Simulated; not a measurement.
# Cl2Bi8Rb2, PBE: a self-consistent calculation at fixed positions

Program: an electronic-structure code (development build), plane waves with its own PAW datasets. The cell is a known structure type with other elements put in, then strained and with its atoms displaced. It was generated, and needn't be a real material.

## Input

Lengths are in Å, energies in eV and positions fractional. Keys for the starting density, mixing and convergence are left out.

```yaml
crystal:
  lattice:
    - [0.007133, 7.729296, -0.060041]
    - [7.762076, 0.007133, 0.052506]
    - [3.837113, 3.922522, -6.890261]
  atoms:
    - { symbol: Cl, position: [0.481271, 0.999863, 0.999297] }
    - { symbol: Cl, position: [0.998049, 0.517264, 0.002264] }
    - { symbol: Bi, position: [0.751418, 0.249835, 0.786884] }
    - { symbol: Bi, position: [0.286051, 0.47068, 0.761585] }
    - { symbol: Bi, position: [0.476327, 0.952271, 0.773571] }
    - { symbol: Bi, position: [0.947804, 0.751642, 0.783005] }
    - { symbol: Bi, position: [0.751478, 0.523742, 0.252117] }
    - { symbol: Bi, position: [0.226146, 0.73181, 0.2421] }
    - { symbol: Bi, position: [0.034704, 0.227128, 0.243652] }
    - { symbol: Bi, position: [0.529205, 0.035402, 0.24118] }
    - { symbol: Rb, position: [0.009808, 0.017399, 0.0058] }
    - { symbol: Rb, position: [0.500127, 0.497223, 0.003822] }
kpoints:
  mp_grid: { grid: [3, 3, 3], shift: [0.0, 0.0, 0.0] }
magnetization:
  spin_polarized: false
scf:
  occupations: { method: fermi_dirac }
  lower_state_search: "off"
hamiltonian:
  pseudopotentials: { kind: paw }
  xc: pbe
basis:
  ecutwfc: 420
```

## Result

- Free energy: -107849.1729 eV per cell, -8987.4311 eV per atom (its zero depends on the PAW datasets)
- Energy extrapolated to zero smearing: -107849.0145 eV per cell
- Valence electrons: 152
- k-points at the start of the run: 14
- Spin: not polarised

Electrons near each atom are the smooth valence density's integral over a sphere (radii in Å: Cl 1.28, Bi 1.40, Rb 1.40). The spheres may overlap, only waves up to 11 Å⁻¹ are summed, and the values aren't ionic charges.

| Atom | Electrons |
|---|---|
| Cl 1 | 7.00 |
| Cl 2 | 6.92 |
| Bi 3 | 13.00 |
| Bi 4 | 12.85 |
| Bi 5 | 13.04 |
| Bi 6 | 13.01 |
| Bi 7 | 13.01 |
| Bi 8 | 12.94 |
| Bi 9 | 12.85 |
| Bi 10 | 12.86 |
| Rb 11 | 7.59 |
| Rb 12 | 7.61 |

Long-wave Fourier components of the smooth valence density, as its integral over the cell times exp(-iG·r), in electrons:

| h k l | d, Å | Re | Im |
|---|---|---|---|
| 0 0 1 | 6.885 | 37.3 | -1.25 |
| 0 1 0 | 6.801 | 0.00 | 0.29 |
| 1 0 1 | 6.785 | -2.13 | -4.88 |
| 0 1 1 | 6.722 | -0.64 | -0.78 |
| 1 0 0 | 6.695 | -1.35 | 1.18 |
| 1 1 1 | 5.482 | -30.9 | 1.07 |
| 1 -1 0 | 5.471 | -30.5 | -1.05 |
| 1 -1 1 | 4.327 | -4.66 | 1.07 |
| 1 1 2 | 4.292 | 2.26 | -1.98 |
| 1 1 0 | 4.286 | -1.62 | 0.94 |
| 1 -1 -1 | 4.241 | 1.25 | -4.15 |
| 0 1 -1 | 3.975 | 3.24 | 0.20 |
| 1 0 2 | 3.974 | -3.81 | -1.00 |
| 0 1 2 | 3.928 | 0.10 | -0.64 |

This state isn't known to be the ground state.
